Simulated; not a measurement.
# ErHg2, a composed functional: a self-consistent calculation at fixed positions

Program: an electronic-structure code (development build), plane waves with its own PAW datasets. The cell is a known structure type with other elements put in, at an estimated volume. It was generated, and needn't be a real material.

## Input

Lengths are in Å, energies in eV and positions fractional. Keys for the starting density, mixing and convergence are left out.

```yaml
crystal:
  lattice:
    - [4.793884, 0.0, 0.0]
    - [0.0, 4.793884, 0.0]
    - [0.0, 0.0, 3.158001]
  atoms:
    - { symbol: Er, position: [0.0, 0.0, 0.0] }
    - { symbol: Hg, position: [0.0, 0.5, 0.5] }
    - { symbol: Hg, position: [0.5, 0.0, 0.5] }
kpoints:
  mp_grid: { grid: [4, 4, 6], shift: [0.0, 0.0, 0.5] }
magnetization:
  spin_polarized: false
scf:
  occupations: { method: methfessel_paxton, width: 0.2189 }
hamiltonian:
  pseudopotentials: { kind: paw }
  xc: { exchange: r2scan, correlation: pbe }
basis:
  ecutwfc: 500
```

## Result

- Free energy: -39746.1903 eV per cell, -13248.7301 eV per atom (its zero depends on the PAW datasets)
- Energy extrapolated to zero smearing: -39746.1685 eV per cell
- Valence electrons: 62
- k-points at the start of the run: 48 (the crystal's symmetry wasn't imposed)
- Spin: not polarised

Electrons near each atom are the smooth valence density's integral over a sphere (radii in Å: Er 1.40, Hg 1.40). The spheres may overlap, only waves up to 11 Å⁻¹ are summed, and the values aren't ionic charges.

| Atom | Electrons |
|---|---|
| Er 1 | 20.29 |
| Hg 2 | 18.76 |
| Hg 3 | 18.76 |

Long-wave Fourier components of the smooth valence density, as the integral over the cell of the density times exp(-iG·r), in electrons:

| h k l | d, Å | Re | Im |
|---|---|---|---|
| 0 1 0 | 4.794 | 18.2 | 0.00 |
| 1 0 0 | 4.794 | 18.2 | 0.00 |
| 1 1 0 | 3.390 | -11.7 | 0.00 |
| 1 -1 0 | 3.390 | -11.7 | 0.00 |
| 0 0 1 | 3.158 | -11.2 | 0.00 |
| 0 1 1 | 2.637 | 13.2 | 0.00 |
| 0 1 -1 | 2.637 | 13.2 | 0.00 |
| 1 0 1 | 2.637 | 13.2 | 0.00 |
| 1 0 -1 | 2.637 | 13.2 | 0.00 |
| 0 2 0 | 2.397 | 32.3 | 0.00 |
| 2 0 0 | 2.397 | 32.3 | 0.00 |
| 1 1 1 | 2.311 | 30.9 | 0.00 |
| 1 1 -1 | 2.311 | 30.9 | 0.00 |
| 1 -1 1 | 2.311 | 30.9 | 0.00 |

This state isn't known to be the ground state. Spin polarisation was switched off, and a magnetic state may lie much lower.
